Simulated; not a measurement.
# Pt3BPr, r2SCAN: a self-consistent calculation at fixed positions

Program: an electronic-structure code (development build), plane waves with its own PAW datasets. The cell matches entry 1511302 of the Crystallography Open Database, at 1.041 times its volume per atom.

## Input

Lengths are in Å, energies in eV and positions fractional. Keys for the starting density, mixing and convergence are left out.

```yaml
crystal:
  lattice:
    - [4.048389, 0.0, 0.0]
    - [0.0, 4.048389, 0.0]
    - [0.0, 0.0, 5.128635]
  atoms:
    - { symbol: Pt, position: [0.0, 0.5, 0.5] }
    - { symbol: Pt, position: [0.5, 0.0, 0.5] }
    - { symbol: B, position: [0.5, 0.5, 0.665] }
    - { symbol: Pr, position: [0.0, 0.0, 0.0] }
    - { symbol: Pt, position: [0.5, 0.5, 0.1076] }
kpoints:
  mp_grid: { grid: [5, 5, 4], shift: [0.0, 0.0, 0.5] }
magnetization:
  spin_polarized: false
scf:
  occupations: { method: fermi_dirac, width: 0.0342 }
  lower_state_search: standard
hamiltonian:
  pseudopotentials: { kind: paw }
  xc: r2scan
basis:
  ecutwfc: 500
```

## Result

- Free energy: -44718.8634 eV per cell, -8943.7727 eV per atom (its zero depends on the PAW datasets)
- Energy extrapolated to zero smearing: -44718.8375 eV per cell
- Valence electrons: 70
- k-points at the start of the run: 12
- Spin: not polarised

Electrons near each atom are the smooth valence density's integral over a sphere (radii in Å: Pt 1.40, B 1.15, Pr 1.40). The spheres may overlap, only waves up to 11 Å⁻¹ are summed, and the values aren't ionic charges.

| Atom | Electrons |
|---|---|
| Pt 1 | 17.14 |
| Pt 2 | 17.14 |
| B 3 | 2.96 |
| Pr 4 | 10.42 |
| Pt 5 | 17.17 |

Long-wave Fourier components of the smooth valence density, as its integral over the cell times exp(-iG·r), in electrons:

| h k l | d, Å | Re | Im |
|---|---|---|---|
| 0 0 1 | 5.129 | -10.0 | -7.40 |
| 0 1 0 | 4.048 | -7.58 | 0.00 |
| 1 0 0 | 4.048 | -7.58 | 0.00 |
| 0 1 1 | 3.178 | -2.30 | 5.85 |
| 0 1 -1 | 3.178 | -2.30 | -5.85 |
| 1 0 1 | 3.178 | -2.30 | 5.85 |
| 1 0 -1 | 3.178 | -2.30 | -5.85 |
| 1 1 0 | 2.863 | -4.00 | 0.00 |
| 1 -1 0 | 2.863 | -4.00 | 0.00 |
| 0 0 2 | 2.564 | 24.3 | -9.92 |
| 1 1 1 | 2.500 | 28.4 | -4.77 |
| 1 1 -1 | 2.500 | 28.4 | 4.77 |
| 1 -1 1 | 2.500 | 28.4 | -4.77 |
| 1 -1 -1 | 2.500 | 28.4 | 4.77 |

This state isn't known to be the ground state.
